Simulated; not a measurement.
# PbCr, r2SCAN: a self-consistent calculation at fixed positions

Program: an electronic-structure code (development build), plane waves with its own PAW datasets. The cell is a known structure type with other elements put in, then strained and with its atoms displaced. It was generated, and needn't be a real material.

## Input

Lengths are in Å, energies in eV and positions fractional. Keys for the starting density, mixing and convergence are left out.

```yaml
crystal:
  lattice:
    - [3.51986, 0.038082, -0.020593]
    - [0.038082, 3.616388, 0.043179]
    - [-0.020593, 0.043179, 3.542731]
  atoms:
    - { symbol: Pb, position: [0.94188, 0.960967, 0.965146] }
    - { symbol: Cr, position: [0.494921, 0.466775, 0.56816] }
kpoints:
  mp_grid: { grid: [5, 5, 5], shift: [0.0, 0.5, 0.5] }
magnetization:
  spin_polarized: false
scf:
  occupations: { method: gaussian, width: 0.1695 }
  lower_state_search: "off"
hamiltonian:
  pseudopotentials: { kind: paw }
  xc: r2scan
basis:
  ecutwfc: 500
```

## Result

- Free energy: -15300.3343 eV per cell, -7650.1672 eV per atom (its zero depends on the PAW datasets)
- Energy extrapolated to zero smearing: -15300.2945 eV per cell
- Valence electrons: 28
- k-points at the start of the run: 63
- Spin: not polarised

Electrons near each atom are the smooth valence density's integral over a sphere (radii in Å: Pb 1.40, Cr 1.40). The spheres may overlap, only waves up to 11 Å⁻¹ are summed, and the values aren't ionic charges.

| Atom | Electrons |
|---|---|
| Pb 1 | 12.10 |
| Cr 2 | 12.92 |

Long-wave Fourier components of the smooth valence density, as its integral over the cell times exp(-iG·r), in electrons:

| h k l | d, Å | Re | Im |
|---|---|---|---|
| 0 1 0 | 3.615 | -1.57 | 0.00 |
| 0 0 1 | 3.542 | -0.82 | 6.23 |
| 1 0 0 | 3.519 | -2.14 | 2.81 |
| 0 1 1 | 2.561 | 13.7 | 0.94 |
| 1 1 0 | 2.549 | 13.1 | 5.49 |
| 1 0 -1 | 2.511 | 13.3 | 4.54 |
| 0 1 -1 | 2.500 | 12.5 | 5.02 |
| 1 -1 0 | 2.495 | 13.9 | -0.73 |
| 1 0 1 | 2.481 | 12.4 | 0.12 |
| 1 1 1 | 2.077 | -3.68 | 4.64 |
| 1 -1 -1 | 2.064 | -2.15 | -2.14 |
| 1 1 -1 | 2.061 | -1.21 | -2.53 |
| 1 -1 1 | 2.016 | -1.42 | 5.22 |
| 0 2 0 | 1.808 | 8.52 | 4.05 |

This state isn't known to be the ground state.
